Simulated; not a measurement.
# Na2Sc2Te4, PBE: a self-consistent calculation at fixed positions

Program: an electronic-structure code (development build), plane waves with its own PAW datasets. The cell is strained, with displaced atoms. It was generated, and needn't be a real material.

## Input

Lengths are in Å, energies in eV and positions fractional. Keys for the starting density, mixing and convergence are left out.

```yaml
crystal:
  lattice:
    - [6.58151, 3.666665, 0.108462]
    - [-2.212884, 3.699656, -0.014978]
    - [2.303652, 1.254852, 7.521393]
  atoms:
    - { symbol: Na, position: [0.008881, 0.96742, 0.004878] }
    - { symbol: Na, position: [0.494609, 0.47961, 0.008347] }
    - { symbol: Sc, position: [0.984369, 0.484472, 0.487297] }
    - { symbol: Sc, position: [0.501662, 0.009282, 0.486746] }
    - { symbol: Te, position: [0.252224, 0.541525, 0.73403] }
    - { symbol: Te, position: [0.720596, 0.034693, 0.699935] }
    - { symbol: Te, position: [0.257914, 0.964919, 0.272122] }
    - { symbol: Te, position: [0.757909, 0.498743, 0.26505] }
kpoints:
  mp_grid: { grid: [3, 4, 3], shift: [0.0, 0.5, 0.5] }
magnetization:
  spin_polarized: false
scf:
  occupations: { method: fermi_dirac }
  lower_state_search: "off"
hamiltonian:
  pseudopotentials: { kind: paw }
  xc: pbe
basis:
  ecutwfc: 420
```

## Result

- Free energy: -35173.2704 eV per cell, -4396.6588 eV per atom (its zero depends on the PAW datasets)
- Energy extrapolated to zero smearing: -35173.2695 eV per cell
- Valence electrons: 104
- k-points at the start of the run: 18
- Spin: not polarised

Electrons near each atom are the smooth valence density's integral over a sphere (radii in Å: Na 1.40, Sc 1.40, Te 1.40). The spheres may overlap, only waves up to 11 Å⁻¹ are summed, and the values aren't ionic charges.

| Atom | Electrons |
|---|---|
| Na 1 | 8.24 |
| Na 2 | 8.22 |
| Sc 3 | 9.32 |
| Sc 4 | 9.40 |
| Te 5 | 14.16 |
| Te 6 | 14.23 |
| Te 7 | 14.20 |
| Te 8 | 14.22 |

Long-wave Fourier components of the smooth valence density, as its integral over the cell times exp(-iG·r), in electrons:

| h k l | d, Å | Re | Im |
|---|---|---|---|
| 0 0 1 | 7.483 | -12.1 | -2.82 |
| 1 0 0 | 7.075 | -2.91 | 0.00 |
| 1 0 1 | 6.338 | 1.90 | -6.44 |
| 1 0 -1 | 4.438 | -0.06 | -1.42 |
| 0 1 0 | 4.309 | -0.23 | 2.39 |
| 1 0 2 | 3.906 | 6.98 | 3.57 |
| 0 1 -1 | 3.744 | -4.57 | 1.72 |
| 0 0 2 | 3.741 | -13.0 | -2.47 |
| 2 0 1 | 3.730 | 12.6 | -1.34 |
| 1 -1 0 | 3.725 | -11.3 | -3.71 |
| 0 1 1 | 3.724 | -1.21 | 1.92 |
| 1 1 0 | 3.637 | 4.58 | 1.05 |
| 1 -1 1 | 3.613 | -11.2 | -6.49 |
| 2 0 0 | 3.538 | -14.2 | -0.50 |

This state isn't known to be the ground state.
